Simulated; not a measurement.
# SnCoO3, PBEsol: a self-consistent calculation at fixed positions

Program: an electronic-structure code (development build), plane waves with its own PAW datasets. The cell is a known structure type with other elements put in, at an estimated volume. It was generated, and needn't be a real material.

## Input

Lengths are in Å, energies in eV and positions fractional. Keys for the starting density, mixing and convergence are left out.

```yaml
crystal:
  lattice:
    - [-3.54975529, 0.0, 0.0]
    - [0.0, -2.58725044, 2.60636067]
    - [0.0, 2.58725044, 2.60636067]
  atoms:
    - { symbol: Sn, position: [0.0, 0.02736, 0.02736] }
    - { symbol: Co, position: [0.5, 0.5057, 0.5057] }
    - { symbol: O, position: [0.0, 0.5487, 0.5487] }
    - { symbol: O, position: [0.5, 0.0581, 0.5403] }
    - { symbol: O, position: [0.5, 0.5403, 0.0581] }
kpoints:
  mp_grid: { grid: [5, 5, 5], shift: [0.0, 0.0, 0.0] }
magnetization:
  spin_polarized: false
scf:
  occupations: { method: methfessel_paxton, width: 0.0494 }
  lower_state_search: "off"
hamiltonian:
  pseudopotentials: { kind: paw }
  xc: pbesol
basis:
  ecutwfc: 420
```

## Result

- Free energy: -12721.3952 eV per cell, -2544.2790 eV per atom (its zero depends on the PAW datasets)
- Energy extrapolated to zero smearing: -12721.3946 eV per cell
- Valence electrons: 49
- k-points at the start of the run: 27
- Spin: not polarised

Electrons near each atom are the smooth valence density's integral over a sphere (radii in Å: Sn 1.40, Co 1.39, O 0.95). The spheres may overlap, only waves up to 11 Å⁻¹ are summed, and the values aren't ionic charges.

| Atom | Electrons |
|---|---|
| Sn 1 | 12.07 |
| Co 2 | 19.49 |
| O 3 | 5.75 |
| O 4 | 5.78 |
| O 5 | 5.78 |

Long-wave Fourier components of the smooth valence density, as its integral over the cell times exp(-iG·r), in electrons:

| h k l | d, Å | Re | Im |
|---|---|---|---|
| 0 0 1 | 3.672 | -9.19 | -0.17 |
| 0 1 0 | 3.672 | -9.19 | -0.17 |
| 1 0 0 | 3.550 | -9.04 | 0.00 |
| 0 1 1 | 2.606 | 14.9 | -0.84 |
| 0 1 -1 | 2.587 | 14.6 | 0.00 |
| 1 0 1 | 2.552 | 14.6 | 0.03 |
| 1 0 -1 | 2.552 | 14.6 | -0.03 |
| 1 1 0 | 2.552 | 14.6 | 0.03 |
| 1 -1 0 | 2.552 | 14.6 | -0.03 |
| 1 1 1 | 2.101 | 3.18 | -6.81 |
| 1 -1 -1 | 2.101 | 3.18 | 6.81 |
| 1 1 -1 | 2.091 | 5.17 | 0.00 |
| 1 -1 1 | 2.091 | 5.17 | 0.00 |
| 0 0 2 | 1.836 | 19.6 | -6.76 |

This state isn't known to be the ground state.
